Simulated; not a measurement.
# ZrF2, PBEsol: a self-consistent calculation at fixed positions

Program: an electronic-structure code (development build), plane waves with its own PAW datasets. The cell is a known structure type with other elements put in, then strained and with its atoms displaced. It was generated, and needn't be a real material.

## Input

Lengths are in Å, energies in eV and positions fractional. Keys for the starting density, mixing and convergence are left out.

```yaml
crystal:
  lattice:
    - [-0.100146, 2.395418, 2.397127]
    - [2.472516, -0.085753, 2.382735]
    - [2.538128, 2.446637, -0.151365]
  atoms:
    - { symbol: Zr, position: [0.004381, 0.006357, 0.942456] }
    - { symbol: F, position: [0.217883, 0.24312, 0.217325] }
    - { symbol: F, position: [0.764361, 0.772659, 0.676558] }
kpoints:
  mp_grid: { grid: [6, 6, 6], shift: [0.5, 0.0, 0.5] }
magnetization:
  spin_polarized: false
scf:
  occupations: { method: fermi_dirac }
  lower_state_search: "off"
hamiltonian:
  pseudopotentials: { kind: paw }
  xc: pbesol
basis:
  ecutwfc: 420
```

## Result

- Free energy: -5730.1957 eV per cell, -1910.0652 eV per atom (its zero depends on the PAW datasets)
- Energy extrapolated to zero smearing: -5730.1699 eV per cell
- Valence electrons: 26
- k-points at the start of the run: 108
- Spin: not polarised

Electrons near each atom are the smooth valence density's integral over a sphere (radii in Å: Zr 1.40, F 0.96). The spheres may overlap, only waves up to 11 Å⁻¹ are summed, and the values aren't ionic charges.

| Atom | Electrons |
|---|---|
| Zr 1 | 10.65 |
| F 2 | 6.87 |
| F 3 | 6.86 |

Long-wave Fourier components of the smooth valence density, as its integral over the cell times exp(-iG·r), in electrons:

| h k l | d, Å | Re | Im |
|---|---|---|---|
| 0 0 1 | 2.982 | 4.22 | 1.65 |
| 1 0 0 | 2.898 | 7.23 | -0.08 |
| 0 1 0 | 2.882 | 6.63 | -0.27 |
| 1 1 1 | 2.749 | 4.01 | 1.15 |
| 0 1 1 | 2.551 | -4.70 | -1.17 |
| 1 0 1 | 2.461 | -4.42 | -2.09 |
| 1 1 0 | 2.459 | -4.60 | -0.37 |
| 1 0 -1 | 1.832 | 9.14 | -2.90 |
| 0 1 -1 | 1.790 | 8.62 | -3.52 |
| 1 -1 0 | 1.786 | 9.43 | 0.78 |
| 1 1 2 | 1.757 | 7.20 | 5.68 |
| 1 2 1 | 1.714 | 8.31 | 2.40 |
| 2 1 1 | 1.692 | 7.81 | 2.98 |
| 0 1 2 | 1.558 | 2.02 | 1.57 |

This state isn't known to be the ground state.
